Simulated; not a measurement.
# N2In4F2, PBE: a self-consistent calculation at fixed positions

Program: an electronic-structure code (development build), plane waves with its own PAW datasets. The cell is a known structure type with other elements put in, at an estimated volume, with no exact symmetry. It was generated, and needn't be a real material.

## Input

Lengths are in Å, energies in eV and positions fractional. Keys for the starting density, mixing and convergence are left out.

```yaml
crystal:
  lattice:
    - [0.00751375, 4.7253676, -0.06153429]
    - [4.73082035, 0.00751375, -0.0017009]
    - [2.37120643, 2.44024842, -5.70971902]
  atoms:
    - { symbol: "N", position: [0.511464, 0.47419, 0.011929] }
    - { symbol: "N", position: [0.235815, 0.737307, 0.506597] }
    - { symbol: In, position: [0.147789, 0.168371, 0.682384] }
    - { symbol: In, position: [0.898889, 0.40435, 0.176688] }
    - { symbol: In, position: [0.578672, 0.082869, 0.827888] }
    - { symbol: In, position: [0.824272, 0.825888, 0.342712] }
    - { symbol: F, position: [0.008033, 0.000682, 0.995372] }
    - { symbol: F, position: [0.728432, 0.236546, 0.517988] }
kpoints:
  mp_grid: { grid: [4, 4, 3], shift: [0.5, 0.5, 0.5] }
magnetization:
  spin_polarized: false
scf:
  occupations: { method: fermi_dirac }
hamiltonian:
  pseudopotentials: { kind: paw }
  xc: pbe
total_charge: -2
basis:
  ecutwfc: 420
```

## Result

- Free energy: -24739.7387 eV per cell, -3092.4673 eV per atom (its zero depends on the PAW datasets)
- Energy extrapolated to zero smearing: -24739.6628 eV per cell
- Valence electrons: 78
- k-points at the start of the run: 24
- Spin: not polarised

Electrons near each atom are the smooth valence density's integral over a sphere (radii in Å: N 1.02, In 1.40, F 0.96). The spheres may overlap, only waves up to 11 Å⁻¹ are summed, and the values aren't ionic charges.

| Atom | Electrons |
|---|---|
| N 1 | 4.53 |
| N 2 | 4.54 |
| In 3 | 12.36 |
| In 4 | 12.02 |
| In 5 | 12.42 |
| In 6 | 11.97 |
| F 7 | 7.00 |
| F 8 | 7.03 |

Long-wave Fourier components of the smooth valence density, as its integral over the cell times exp(-iG·r), in electrons:

| h k l | d, Å | Re | Im |
|---|---|---|---|
| 0 0 1 | 5.677 | -0.48 | 1.40 |
| 1 0 1 | 4.402 | 11.9 | -11.1 |
| 0 1 1 | 4.368 | 12.4 | 10.9 |
| 0 1 0 | 4.366 | 11.7 | -12.7 |
| 1 0 0 | 4.322 | 10.8 | 13.0 |
| 1 1 1 | 3.348 | 0.13 | -2.26 |
| 1 -1 0 | 3.338 | -0.16 | -0.77 |
| 1 0 2 | 2.992 | -12.0 | -11.3 |
| 0 1 2 | 2.956 | -13.7 | 15.3 |
| 0 1 -1 | 2.954 | -12.6 | -15.4 |
| 1 0 -1 | 2.917 | -13.0 | 9.96 |
| 1 1 2 | 2.908 | 3.33 | -0.15 |
| 1 -1 1 | 2.900 | 2.52 | -1.57 |
| 1 1 0 | 2.860 | 3.54 | 0.27 |

This state isn't known to be the ground state.
